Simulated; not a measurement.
# CrS2AgSe, a composed functional: a self-consistent calculation at fixed positions

Program: an electronic-structure code (development build), plane waves with its own PAW datasets. The cell is a crystal's, with a point defect. It was generated, and needn't be a real material.

## Input

Lengths are in Å, energies in eV and positions fractional. Keys for the starting density, mixing and convergence are left out.

```yaml
crystal:
  lattice:
    - [3.823092, -0.103739, 0.056948]
    - [-2.001387, 3.319138, -0.022711]
    - [-1.830019, 1.153984, 7.451746]
  atoms:
    - { symbol: Cr, position: [0.964814, 0.006663, 0.011923], spin: 3.0 }
    - { symbol: S, position: [0.717634, 0.363519, 0.176806] }
    - { symbol: S, position: [0.321188, 0.741272, 0.833775] }
    - { symbol: Ag, position: [0.143342, 0.829549, 0.474777] }
    - { symbol: Se, position: [0.394652, 0.462214, 0.247408] }
kpoints:
  mp_grid: { grid: [3, 3, 1], shift: [0, 0, 0] }
magnetization:
  spin_polarized: true
scf:
  occupations: { method: fermi_dirac, width: 0.0233 }
hamiltonian:
  pseudopotentials: { kind: paw }
  xc: { preset: r2scan0, exx: 0.121 }
basis:
  ecutwfc: 500
```

## Result

The hybrid ran on the mesh above. Its free energy and density were then corrected to a 6×6×3 mesh, by adding the change that an r2SCAN run showed between the two meshes.

- Free energy: -18269.2334 eV per cell, -3653.8467 eV per atom (its zero depends on the PAW datasets)
- Valence electrons: 61
- k-points at the start of the run: 5
- Spin: collinear
- Total spin moment of the cell: about 3.4 μB

Electrons near each atom are the smooth valence density's integral over a sphere (radii in Å: Cr 1.40, S 1.32, Ag 1.40, Se 1.40). The spheres may overlap, only waves up to 11 Å⁻¹ are summed, and the values aren't ionic charges. The spin moments are the program's own, from other spheres that don't overlap.

| Atom | Electrons | Spin moment, μB |
|---|---|---|
| Cr 1 | 13.38 | 3.04 |
| S 2 | 6.87 | -0.09 |
| S 3 | 5.33 | -0.13 |
| Ag 4 | 18.02 | -0.01 |
| Se 5 | 16.35 | -0.04 |

Long-wave Fourier components of the smooth valence density, as its integral over the cell times exp(-iG·r), in electrons:

| h k l | d, Å | Re | Im |
|---|---|---|---|
| 0 0 1 | 7.476 | 0.73 | -18.6 |
| 0 0 2 | 3.738 | 7.96 | 2.90 |
| 1 -1 -1 | 3.327 | 13.2 | 25.7 |
| 1 -1 0 | 3.255 | 10.3 | -6.01 |
| 0 1 0 | 3.227 | 3.07 | 9.32 |
| 1 0 0 | 3.199 | 6.88 | -14.9 |
| 0 1 1 | 3.138 | -2.90 | -0.58 |
| 1 0 -1 | 3.072 | 4.08 | 5.75 |
| 1 -1 -2 | 2.862 | -5.01 | -8.37 |
| 1 0 1 | 2.826 | -3.38 | 17.2 |
| 0 1 -1 | 2.815 | 6.61 | -20.2 |
| 1 -1 1 | 2.729 | 11.7 | 3.12 |
| 0 1 2 | 2.645 | 18.0 | 13.3 |
| 1 0 -2 | 2.582 | 17.2 | -1.64 |

This state isn't known to be the ground state. A hybrid can settle in a wrong state on a partly filled d or f shell, so these values are doubtful.
